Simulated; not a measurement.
# LuLa4S5O4, a composed functional: a self-consistent calculation at fixed positions

Program: an electronic-structure code (development build), plane waves with its own PAW datasets. The cell is a known structure type with other elements put in, at an estimated volume. It was generated, and needn't be a real material.

## Input

Lengths are in Å, energies in eV and positions fractional. Keys for the starting density, mixing and convergence are left out.

```yaml
crystal:
  lattice:
    - [0.0, 3.970956, 0.0]
    - [3.970956, 0.0, 0.0]
    - [1.985478, 1.985478, -17.862723]
  atoms:
    - { symbol: Lu, position: [0.5, 0.5, 0.0] }
    - { symbol: La, position: [0.11378, 0.11378, 0.77244] }
    - { symbol: La, position: [0.88622, 0.88622, 0.22756] }
    - { symbol: La, position: [0.30807, 0.30807, 0.38386] }
    - { symbol: La, position: [0.69193, 0.69193, 0.61614] }
    - { symbol: S, position: [0.0, 0.0, 0.0] }
    - { symbol: S, position: [0.2229, 0.2229, 0.5542] }
    - { symbol: S, position: [0.7771, 0.7771, 0.4458] }
    - { symbol: S, position: [0.4232, 0.4232, 0.1536] }
    - { symbol: S, position: [0.5768, 0.5768, 0.8464] }
    - { symbol: O, position: [0.6515, 0.1515, 0.697] }
    - { symbol: O, position: [0.1515, 0.6515, 0.697] }
    - { symbol: O, position: [0.3485, 0.8485, 0.303] }
    - { symbol: O, position: [0.8485, 0.3485, 0.303] }
kpoints:
  mp_grid: { grid: [5, 5, 1], shift: [0.0, 0.0, 0.5] }
magnetization:
  spin_polarized: false
scf:
  occupations: { method: fermi_dirac, width: 0.0718 }
  lower_state_search: "off"
hamiltonian:
  pseudopotentials: { kind: paw }
  xc: { exchange: pbe, correlation: pbe }
basis:
  ecutwfc: 420
```

## Result

- Free energy: -46535.8640 eV per cell, -3323.9903 eV per atom (its zero depends on the PAW datasets)
- Energy extrapolated to zero smearing: -46535.7763 eV per cell
- Valence electrons: 123
- k-points at the start of the run: 9
- Spin: not polarised

Electrons near each atom are the smooth valence density's integral over a sphere (radii in Å: Lu 1.40, La 1.40, S 1.32, O 0.95). The spheres may overlap, only waves up to 11 Å⁻¹ are summed, and the values aren't ionic charges.

| Atom | Electrons |
|---|---|
| Lu 1 | 22.70 |
| La 2 | 8.25 |
| La 3 | 8.25 |
| La 4 | 8.24 |
| La 5 | 8.24 |
| S 6 | 5.32 |
| S 7 | 5.21 |
| S 8 | 5.21 |
| S 9 | 5.28 |
| S 10 | 5.28 |
| O 11 | 5.63 |
| O 12 | 5.63 |
| O 13 | 5.63 |
| O 14 | 5.63 |

Long-wave Fourier components of the smooth valence density, as its integral over the cell times exp(-iG·r), in electrons:

| h k l | d, Å | Re | Im |
|---|---|---|---|
| 0 0 1 | 17.863 | 5.45 | 0.00 |
| 0 0 2 | 8.931 | -1.03 | 0.00 |
| 0 0 3 | 5.954 | 34.1 | 0.00 |
| 0 0 4 | 4.466 | 23.3 | 0.00 |
| 0 1 0 | 3.947 | -16.6 | 0.00 |
| 0 1 1 | 3.947 | -16.6 | 0.00 |
| 1 0 0 | 3.947 | -16.6 | 0.00 |
| 1 0 1 | 3.947 | -16.6 | 0.00 |
| 0 1 2 | 3.767 | -16.1 | 0.00 |
| 0 1 -1 | 3.767 | -16.1 | 0.00 |
| 1 0 2 | 3.767 | -16.1 | 0.00 |
| 1 0 -1 | 3.767 | -16.1 | 0.00 |
| 0 0 5 | 3.572 | 19.7 | 0.00 |
| 0 1 3 | 3.471 | -24.1 | 0.00 |

This state isn't known to be the ground state.
